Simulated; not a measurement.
# Na4Se2Au2Bi, r2SCAN: a self-consistent calculation at fixed positions

Program: an electronic-structure code (development build), plane waves with its own PAW datasets. The cell is a stack of two films. It was generated, and needn't be a real material.

## Input

Lengths are in Å, energies in eV and positions fractional. Keys for the starting density, mixing and convergence are left out.

```yaml
crystal:
  lattice:
    - [4.732583, 0.001929, 0.003685]
    - [-2.364621, 4.088968, -0.002746]
    - [0.009653, -0.002734, 12.381449]
  atoms:
    - { symbol: Na, position: [0.899072, 0.525824, 0.088535] }
    - { symbol: Na, position: [0.193516, 0.218423, 0.444282] }
    - { symbol: Na, position: [0.461233, 0.765633, 0.247561] }
    - { symbol: Na, position: [0.787103, 0.438002, 0.572463] }
    - { symbol: Se, position: [0.122613, 0.142794, 0.172117] }
    - { symbol: Se, position: [0.498476, 0.806384, 0.522808] }
    - { symbol: Au, position: [0.053187, 0.762511, 0.883325] }
    - { symbol: Bi, position: [0.297926, 0.434568, 0.768293] }
    - { symbol: Au, position: [0.686082, 0.084843, 0.849222] }
kpoints:
  mp_grid: { grid: [5, 5, 2], shift: [0.0, 0.5, 0.5] }
magnetization:
  spin_polarized: false
scf:
  occupations: { method: fermi_dirac, width: 0.041 }
  lower_state_search: "off"
hamiltonian:
  pseudopotentials: { kind: paw }
  xc: r2scan
basis:
  ecutwfc: 500
```

## Result

- Free energy: -55654.1006 eV per cell, -6183.7890 eV per atom (its zero depends on the PAW datasets)
- Energy extrapolated to zero smearing: -55654.0941 eV per cell
- Valence electrons: 121
- k-points at the start of the run: 25
- Spin: not polarised

Electrons near each atom are the smooth valence density's integral over a sphere (radii in Å: Na 1.40, Se 1.40, Au 1.40, Bi 1.40). The spheres may overlap, only waves up to 11 Å⁻¹ are summed, and the values aren't ionic charges.

| Atom | Electrons |
|---|---|
| Na 1 | 8.34 |
| Na 2 | 8.31 |
| Na 3 | 8.28 |
| Na 4 | 8.35 |
| Se 5 | 15.04 |
| Se 6 | 15.08 |
| Au 7 | 17.88 |
| Bi 8 | 12.82 |
| Au 9 | 17.92 |

Long-wave Fourier components of the smooth valence density, as its integral over the cell times exp(-iG·r), in electrons:

| h k l | d, Å | Re | Im |
|---|---|---|---|
| 0 0 1 | 12.381 | 9.51 | 17.4 |
| 0 0 2 | 6.191 | -3.32 | 10.5 |
| 0 0 3 | 4.127 | -57.1 | 14.0 |
| 1 0 0 | 4.098 | 4.36 | -7.57 |
| 1 -1 0 | 4.095 | -4.95 | 13.1 |
| 0 1 0 | 4.090 | 4.94 | 3.48 |
| 1 0 1 | 3.892 | 13.4 | -1.84 |
| 1 -1 1 | 3.890 | -3.73 | -31.6 |
| 1 0 -1 | 3.889 | 35.0 | 7.20 |
| 1 -1 -1 | 3.886 | -7.13 | 0.69 |
| 0 1 -1 | 3.884 | 8.28 | 4.77 |
| 0 1 1 | 3.883 | 1.32 | -5.59 |
| 1 0 2 | 3.419 | 2.60 | 9.73 |
| 1 -1 2 | 3.418 | -11.8 | -20.3 |

This state isn't known to be the ground state.
